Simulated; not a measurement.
# Na2Zn4Cr2F6, a composed functional: a self-consistent calculation at fixed positions

Program: an electronic-structure code (development build), plane waves with its own PAW datasets. The cell is a stack of two films. It was generated, and needn't be a real material.

## Input

Lengths are in Å, energies in eV and positions fractional. Keys for the starting density, mixing and convergence are left out.

```yaml
crystal:
  lattice:
    - [4.545441, -0.03346, 0.019506]
    - [-2.236882, -4.820297, -0.020204]
    - [0.042682, 0.02135, 9.957716]
  atoms:
    - { symbol: Na, position: [0.849152, 0.175969, 0.11562] }
    - { symbol: Na, position: [0.085462, 0.536627, 0.4347] }
    - { symbol: Zn, position: [0.370153, 0.129022, 0.320068] }
    - { symbol: Zn, position: [0.126387, 0.769069, 0.108216] }
    - { symbol: Zn, position: [0.570788, 0.542333, 0.20847] }
    - { symbol: Zn, position: [0.773519, 0.943901, 0.416688] }
    - { symbol: Cr, position: [0.082193, 0.424692, 0.711347], spin: 3.0 }
    - { symbol: Cr, position: [0.378112, 0.040228, 0.902039], spin: 3.0 }
    - { symbol: F, position: [0.089936, 0.11625, 0.606423] }
    - { symbol: F, position: [0.168274, 0.289009, 0.868361] }
    - { symbol: F, position: [0.603653, 0.20419, 0.748425] }
    - { symbol: F, position: [0.012462, 0.711039, 0.794591] }
    - { symbol: F, position: [0.590923, 0.824549, 0.920282] }
    - { symbol: F, position: [0.462974, 0.61902, 0.663869] }
kpoints:
  mp_grid: { grid: [4, 4, 2], shift: [0.0, 0.5, 0.0] }
magnetization:
  spin_polarized: true
scf:
  occupations: { method: fermi_dirac }
hamiltonian:
  pseudopotentials: { kind: paw }
  xc: { exchange: { rpw86: 0.16, slater: 0.84 }, correlation: pbe }
basis:
  ecutwfc: 420
```

## Result

- Free energy: -27224.0127 eV per cell, -1944.5723 eV per atom (its zero depends on the PAW datasets)
- Energy extrapolated to zero smearing: -27223.9107 eV per cell
- Valence electrons: 136
- k-points at the start of the run: 16
- Spin: collinear
- Total spin moment of the cell: about 6.8 μB

Electrons near each atom are the smooth valence density's integral over a sphere (radii in Å: Na 1.40, Zn 1.40, Cr 1.40, F 0.96). The spheres may overlap, only waves up to 11 Å⁻¹ are summed, and the values aren't ionic charges. The spin moments are the program's own, from other spheres that don't overlap.

| Atom | Electrons | Spin moment, μB |
|---|---|---|
| Na 1 | 8.39 | 0.01 |
| Na 2 | 8.33 | 0.02 |
| Zn 3 | 11.23 | 0.00 |
| Zn 4 | 11.15 | 0.03 |
| Zn 5 | 11.20 | 0.01 |
| Zn 6 | 11.02 | 0.01 |
| Cr 7 | 14.80 | 2.05 |
| Cr 8 | 14.02 | 2.46 |
| F 9 | 6.62 | 0.02 |
| F 10 | 6.72 | 0.03 |
| F 11 | 6.71 | 0.04 |
| F 12 | 6.66 | 0.02 |
| F 13 | 6.67 | 0.06 |
| F 14 | 6.73 | 0.05 |

Long-wave Fourier components of the smooth valence density, as its integral over the cell times exp(-iG·r), in electrons:

| h k l | d, Å | Re | Im |
|---|---|---|---|
| 0 0 1 | 9.957 | 6.88 | 8.89 |
| 0 0 2 | 4.979 | -19.0 | 8.35 |
| 0 1 0 | 4.837 | 6.67 | -4.65 |
| 0 1 -1 | 4.358 | 0.19 | 9.92 |
| 0 1 1 | 4.343 | 15.1 | -0.97 |
| 1 0 0 | 4.137 | 3.20 | -14.4 |
| 1 -1 0 | 4.090 | -5.69 | 5.02 |
| 1 0 1 | 3.829 | 3.93 | 3.41 |
| 1 0 -1 | 3.812 | -20.2 | -11.0 |
| 1 -1 1 | 3.796 | -19.7 | -21.1 |
| 1 -1 -1 | 3.771 | 1.63 | -4.43 |
| 0 1 -2 | 3.477 | 16.2 | -9.78 |
| 0 1 2 | 3.462 | 21.9 | 30.5 |
| 0 0 3 | 3.319 | -3.89 | -13.1 |

This state isn't known to be the ground state.
